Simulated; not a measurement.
# SnOMn3, PBE: a self-consistent calculation at fixed positions

Program: an electronic-structure code (development build), plane waves with its own PAW datasets. The cell is a known structure type with other elements put in, at an estimated volume. It was generated, and needn't be a real material.

## Input

Lengths are in Å, energies in eV and positions fractional. Keys for the starting density, mixing and convergence are left out.

```yaml
crystal:
  lattice:
    - [4.341884, 0.0, 0.0]
    - [0.0, 4.341884, 0.0]
    - [0.0, 0.0, 4.341884]
  atoms:
    - { symbol: Sn, position: [0.0, 0.0, 0.0] }
    - { symbol: O, position: [0.5, 0.5, 0.5] }
    - { symbol: Mn, position: [0.0, 0.5, 0.5] }
    - { symbol: Mn, position: [0.5, 0.0, 0.5] }
    - { symbol: Mn, position: [0.5, 0.5, 0.0] }
kpoints:
  mp_grid: { grid: [4, 4, 4], shift: [0.5, 0.5, 0.5] }
magnetization:
  spin_polarized: false
scf:
  occupations: { method: fermi_dirac }
  lower_state_search: "off"
hamiltonian:
  pseudopotentials: { kind: paw }
  xc: pbe
basis:
  ecutwfc: 420
```

## Result

- Free energy: -18283.1734 eV per cell, -3656.6347 eV per atom (its zero depends on the PAW datasets)
- Energy extrapolated to zero smearing: -18282.9509 eV per cell
- Valence electrons: 65
- k-points at the start of the run: 4
- Spin: not polarised

Electrons near each atom are the smooth valence density's integral over a sphere (radii in Å: Sn 1.40, O 0.95, Mn 1.40). The spheres may overlap, only waves up to 11 Å⁻¹ are summed, and the values aren't ionic charges.

| Atom | Electrons |
|---|---|
| Sn 1 | 12.13 |
| O 2 | 5.59 |
| Mn 3 | 14.16 |
| Mn 4 | 14.16 |
| Mn 5 | 14.16 |

Long-wave Fourier components of the smooth valence density, as its integral over the cell times exp(-iG·r), in electrons:

| h k l | d, Å | Re | Im |
|---|---|---|---|
| 0 0 1 | 4.342 | -6.94 | 0.00 |
| 0 1 0 | 4.342 | -6.94 | 0.00 |
| 1 0 0 | 4.342 | -6.94 | 0.00 |
| 0 1 1 | 3.070 | 2.08 | 0.00 |
| 0 1 -1 | 3.070 | 2.08 | 0.00 |
| 1 0 1 | 3.070 | 2.08 | 0.00 |
| 1 0 -1 | 3.070 | 2.08 | 0.00 |
| 1 1 0 | 3.070 | 2.08 | 0.00 |
| 1 -1 0 | 3.070 | 2.08 | 0.00 |
| 1 1 1 | 2.507 | 30.5 | 0.00 |
| 1 1 -1 | 2.507 | 30.5 | 0.00 |
| 1 -1 1 | 2.507 | 30.5 | 0.00 |
| 1 -1 -1 | 2.507 | 30.5 | 0.00 |
| 0 0 2 | 2.171 | 33.5 | 0.00 |

This state isn't known to be the ground state.
